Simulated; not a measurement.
# In2Au4Pr2, PBE: a self-consistent calculation at fixed positions

Program: an electronic-structure code (development build), plane waves with its own PAW datasets. The cell is strained, with displaced atoms. It was generated, and needn't be a real material.

## Input

Lengths are in Å, energies in eV and positions fractional. Keys for the starting density, mixing and convergence are left out.

```yaml
crystal:
  lattice:
    - [-3.483196, 6.963049, 3.481022]
    - [3.482378, -0.001003, 3.482209]
    - [3.482719, 3.481957, -0.001343]
  atoms:
    - { symbol: In, position: [0.008595, 0.95955, 0.018549], spin: 0.0 }
    - { symbol: In, position: [0.491552, 0.515318, 0.01058], spin: 0.0 }
    - { symbol: Au, position: [0.111906, 0.350557, 0.268184], spin: 0.0 }
    - { symbol: Au, position: [0.61994, 0.874743, 0.228923], spin: 0.0 }
    - { symbol: Au, position: [0.389413, 0.119868, 0.735118], spin: 0.0 }
    - { symbol: Au, position: [0.878176, 0.620461, 0.721756], spin: 0.0 }
    - { symbol: Pr, position: [0.25022, 0.771962, 0.477976], spin: 2.0 }
    - { symbol: Pr, position: [0.764261, 0.267034, 0.466843], spin: -2.0 }
kpoints:
  mp_grid: { grid: [3, 4, 5], shift: [0.0, 0.5, 0.0] }
magnetization:
  spin_polarized: true
scf:
  occupations: { method: cold, width: 0.2355 }
hamiltonian:
  pseudopotentials: { kind: paw }
  xc: pbe
basis:
  ecutwfc: 420
```

## Result

- Free energy: -77666.6838 eV per cell, -9708.3355 eV per atom (its zero depends on the PAW datasets)
- Energy extrapolated to zero smearing: -77666.6656 eV per cell
- Valence electrons: 128
- k-points at the start of the run: 30
- Spin: collinear
- Total spin moment of the cell: about 0.1 μB

Electrons near each atom are the smooth valence density's integral over a sphere (radii in Å: In 1.40, Au 1.40, Pr 1.40). The spheres may overlap, only waves up to 11 Å⁻¹ are summed, and the values aren't ionic charges. The spin moments are the program's own, from other spheres that don't overlap.

| Atom | Electrons | Spin moment, μB |
|---|---|---|
| In 1 | 11.52 | 0.00 |
| In 2 | 11.49 | 0.00 |
| Au 3 | 17.97 | 0.00 |
| Au 4 | 17.90 | 0.00 |
| Au 5 | 17.92 | 0.00 |
| Au 6 | 17.94 | 0.00 |
| Pr 7 | 10.54 | 2.01 |
| Pr 8 | 10.56 | -1.98 |

Long-wave Fourier components of the smooth valence density, as its integral over the cell times exp(-iG·r), in electrons:

| h k l | d, Å | Re | Im |
|---|---|---|---|
| 1 0 0 | 8.041 | 0.76 | 0.28 |
| 0 1 0 | 4.200 | 1.73 | 1.89 |
| 1 0 1 | 4.200 | -3.92 | -1.34 |
| 0 1 1 | 4.200 | 1.07 | 3.20 |
| 0 0 1 | 4.022 | -0.48 | -4.50 |
| 1 -1 0 | 4.022 | 0.64 | -2.59 |
| 2 0 0 | 4.021 | 9.42 | 1.40 |
| 1 1 1 | 4.020 | 1.93 | -0.36 |
| 1 -1 -1 | 3.483 | -21.9 | 5.47 |
| 1 1 0 | 3.483 | -22.1 | -3.86 |
| 2 0 1 | 3.482 | -22.0 | -4.32 |
| 1 0 -1 | 3.196 | -3.76 | 2.12 |
| 2 -1 0 | 3.196 | 0.26 | -3.83 |
| 2 1 1 | 3.195 | 1.28 | 2.77 |

This state isn't known to be the ground state. An open f shell has many self-consistent states, and a run often ends in a higher one.
